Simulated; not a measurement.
# NdZn, PBE: a self-consistent calculation at fixed positions

Program: an electronic-structure code (development build), plane waves with its own PAW datasets. The cell is a known structure type with other elements put in, at an estimated volume. It was generated, and needn't be a real material.

## Input

Lengths are in Å, energies in eV and positions fractional. Keys for the starting density, mixing and convergence are left out.

```yaml
crystal:
  lattice:
    - [3.717518, 0.0, 0.0]
    - [0.0, 3.717518, 0.0]
    - [0.0, 0.0, 3.717518]
  atoms:
    - { symbol: Nd, position: [0.5, 0.5, 0.5] }
    - { symbol: Zn, position: [0.0, 0.0, 0.0] }
kpoints:
  mp_grid: { grid: [5, 5, 5], shift: [0.0, 0.0, 0.0] }
magnetization:
  spin_polarized: false
scf:
  occupations: { method: gaussian, width: 0.1241 }
  lower_state_search: "off"
hamiltonian:
  pseudopotentials: { kind: paw }
  xc: pbe
basis:
  ecutwfc: 420
```

## Result

- Free energy: -10648.7069 eV per cell, -5324.3535 eV per atom (its zero depends on the PAW datasets)
- Energy extrapolated to zero smearing: -10648.5935 eV per cell
- Valence electrons: 26
- k-points at the start of the run: 10
- Spin: not polarised

Electrons near each atom are the smooth valence density's integral over a sphere (radii in Å: Nd 1.40, Zn 1.40). The spheres may overlap, only waves up to 11 Å⁻¹ are summed, and the values aren't ionic charges.

| Atom | Electrons |
|---|---|
| Nd 1 | 11.54 |
| Zn 2 | 11.21 |

Long-wave Fourier components of the smooth valence density, as its integral over the cell times exp(-iG·r), in electrons:

| h k l | d, Å | Re | Im |
|---|---|---|---|
| 0 0 1 | 3.717 | 1.20 | 0.00 |
| 0 1 0 | 3.717 | 1.20 | 0.00 |
| 1 0 0 | 3.717 | 1.20 | 0.00 |
| 0 1 1 | 2.629 | 13.2 | 0.00 |
| 0 1 -1 | 2.629 | 13.2 | 0.00 |
| 1 0 1 | 2.629 | 13.2 | 0.00 |
| 1 0 -1 | 2.629 | 13.2 | 0.00 |
| 1 1 0 | 2.629 | 13.2 | 0.00 |
| 1 -1 0 | 2.629 | 13.2 | 0.00 |
| 1 1 1 | 2.146 | 2.81 | 0.00 |
| 1 1 -1 | 2.146 | 2.81 | 0.00 |
| 1 -1 1 | 2.146 | 2.81 | 0.00 |
| 1 -1 -1 | 2.146 | 2.81 | 0.00 |
| 0 0 2 | 1.859 | 8.57 | 0.00 |

This state isn't known to be the ground state.
